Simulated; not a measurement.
# ErH, a composed functional: a self-consistent calculation at fixed positions

Program: an electronic-structure code (development build), plane waves with its own PAW datasets. The cell is a known structure type with other elements put in, at an estimated volume. It was generated, and needn't be a real material.

## Input

Lengths are in Å, energies in eV and positions fractional. Keys for the starting density, mixing and convergence are left out.

```yaml
crystal:
  lattice:
    - [0.0, 2.349683, 2.349683]
    - [2.349683, 0.0, 2.349683]
    - [2.349683, 2.349683, 0.0]
  atoms:
    - { symbol: Er, position: [0.0, 0.0, 0.0] }
    - { symbol: H, position: [0.5, 0.5, 0.5] }
kpoints:
  mp_grid: { grid: [4, 4, 4], shift: [0, 0, 0] }
magnetization:
  spin_polarized: false
scf:
  occupations: { method: fermi_dirac, width: 0.0915 }
hamiltonian:
  pseudopotentials: { kind: paw }
  xc:
    exchange: pbe
    correlation: pbe
    exx: { coeff: 0.2, omega: 0.196 }
basis:
  ecutwfc: 420
```

## Result

The hybrid ran on the mesh above. Its free energy and density were then corrected to a 7×7×7 mesh, by adding the change that a PBE run showed between the two meshes.

- Free energy: -12100.4043 eV per cell, -6050.2022 eV per atom (its zero depends on the PAW datasets)
- Valence electrons: 23
- Spin: not polarised

Electrons near each atom are the smooth valence density's integral over a sphere (radii in Å: Er 1.40, H 0.66). The spheres may overlap, only waves up to 11 Å⁻¹ are summed, and the values aren't ionic charges.

| Atom | Electrons |
|---|---|
| Er 1 | 20.25 |
| H 2 | 0.68 |

Long-wave Fourier components of the smooth valence density, as its integral over the cell times exp(-iG·r), in electrons:

| h k l | d, Å | Re | Im |
|---|---|---|---|
| 0 0 1 | 2.713 | 13.0 | 0.00 |
| 0 1 0 | 2.713 | 13.0 | 0.00 |
| 1 0 0 | 2.713 | 13.0 | 0.00 |
| 1 1 1 | 2.713 | 13.0 | 0.00 |
| 0 1 1 | 2.350 | 12.7 | 0.00 |
| 1 0 1 | 2.350 | 12.7 | 0.00 |
| 1 1 0 | 2.350 | 12.7 | 0.00 |
| 1 2 1 | 1.661 | 8.35 | 0.00 |
| 2 1 1 | 1.661 | 8.35 | 0.00 |
| 0 1 -1 | 1.661 | 8.35 | 0.00 |
| 1 0 -1 | 1.661 | 8.35 | 0.00 |
| 1 1 2 | 1.661 | 8.35 | 0.00 |
| 1 -1 0 | 1.661 | 8.42 | 0.00 |
| 0 1 2 | 1.417 | 5.76 | 0.00 |

A later search on this cell and these settings reached a lower state, so the state above isn't the ground state.
